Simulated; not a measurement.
# Yb4Cd4Au4, PBE: a self-consistent calculation at fixed positions

Program: an electronic-structure code (development build), plane waves with its own PAW datasets. The cell is strained, with displaced atoms. It was generated, and needn't be a real material.

## Input

Lengths are in Å, energies in eV and positions fractional. Keys for the starting density, mixing and convergence are left out.

```yaml
crystal:
  lattice:
    - [7.392047, -0.19037, -0.039613]
    - [-0.112649, 4.199316, 0.016059]
    - [-0.047418, 0.032487, 8.810278]
  atoms:
    - { symbol: Yb, position: [0.024205, 0.281754, 0.693181] }
    - { symbol: Yb, position: [0.446969, 0.737786, 0.142338] }
    - { symbol: Yb, position: [0.542508, 0.241761, 0.826154] }
    - { symbol: Yb, position: [0.971244, 0.710135, 0.314887] }
    - { symbol: Cd, position: [0.131605, 0.237269, 0.052243] }
    - { symbol: Cd, position: [0.301877, 0.756586, 0.606436] }
    - { symbol: Cd, position: [0.634913, 0.212823, 0.439499] }
    - { symbol: Cd, position: [0.869963, 0.761376, 0.910323] }
    - { symbol: Au, position: [0.24277, 0.163906, 0.407045] }
    - { symbol: Au, position: [0.26294, 0.683836, 0.849806] }
    - { symbol: Au, position: [0.729412, 0.261465, 0.119611] }
    - { symbol: Au, position: [0.74617, 0.90137, 0.628718] }
kpoints:
  mp_grid: { grid: [3, 4, 2], shift: [0.0, 0.5, 0.0] }
magnetization:
  spin_polarized: false
scf:
  occupations: { method: fermi_dirac }
  lower_state_search: "off"
hamiltonian:
  pseudopotentials: { kind: paw }
  xc: pbe
basis:
  ecutwfc: 420
```

## Result

- Free energy: -140797.6915 eV per cell, -11733.1410 eV per atom (its zero depends on the PAW datasets)
- Energy extrapolated to zero smearing: -140797.4617 eV per cell
- Valence electrons: 252
- k-points at the start of the run: 12
- Spin: not polarised

Electrons near each atom are the smooth valence density's integral over a sphere (radii in Å: Yb 1.40, Cd 1.40, Au 1.40). The spheres may overlap, only waves up to 11 Å⁻¹ are summed, and the values aren't ionic charges.

| Atom | Electrons |
|---|---|
| Yb 1 | 22.22 |
| Yb 2 | 22.02 |
| Yb 3 | 22.11 |
| Yb 4 | 21.99 |
| Cd 5 | 18.81 |
| Cd 6 | 19.36 |
| Cd 7 | 19.01 |
| Cd 8 | 18.86 |
| Au 9 | 17.93 |
| Au 10 | 18.33 |
| Au 11 | 17.89 |
| Au 12 | 18.18 |

Long-wave Fourier components of the smooth valence density, as its integral over the cell times exp(-iG·r), in electrons:

| h k l | d, Å | Re | Im |
|---|---|---|---|
| 0 0 1 | 8.810 | 5.52 | 17.0 |
| 1 0 0 | 7.384 | 5.13 | -4.63 |
| 1 0 -1 | 5.688 | -7.10 | 0.88 |
| 1 0 1 | 5.630 | 0.51 | 3.05 |
| 0 0 2 | 4.405 | -6.63 | -3.44 |
| 0 1 0 | 4.195 | 10.3 | -5.23 |
| 1 0 -2 | 3.800 | -7.90 | -7.99 |
| 0 1 1 | 3.798 | -13.2 | 6.65 |
| 0 1 -1 | 3.777 | -20.7 | 1.91 |
| 1 0 2 | 3.766 | -7.18 | 4.59 |
| 1 -1 0 | 3.732 | -22.5 | 5.95 |
| 2 0 0 | 3.692 | -5.65 | -6.14 |
| 1 1 0 | 3.568 | 6.46 | 15.9 |
| 1 -1 -1 | 3.451 | 28.2 | 11.4 |

This state isn't known to be the ground state.
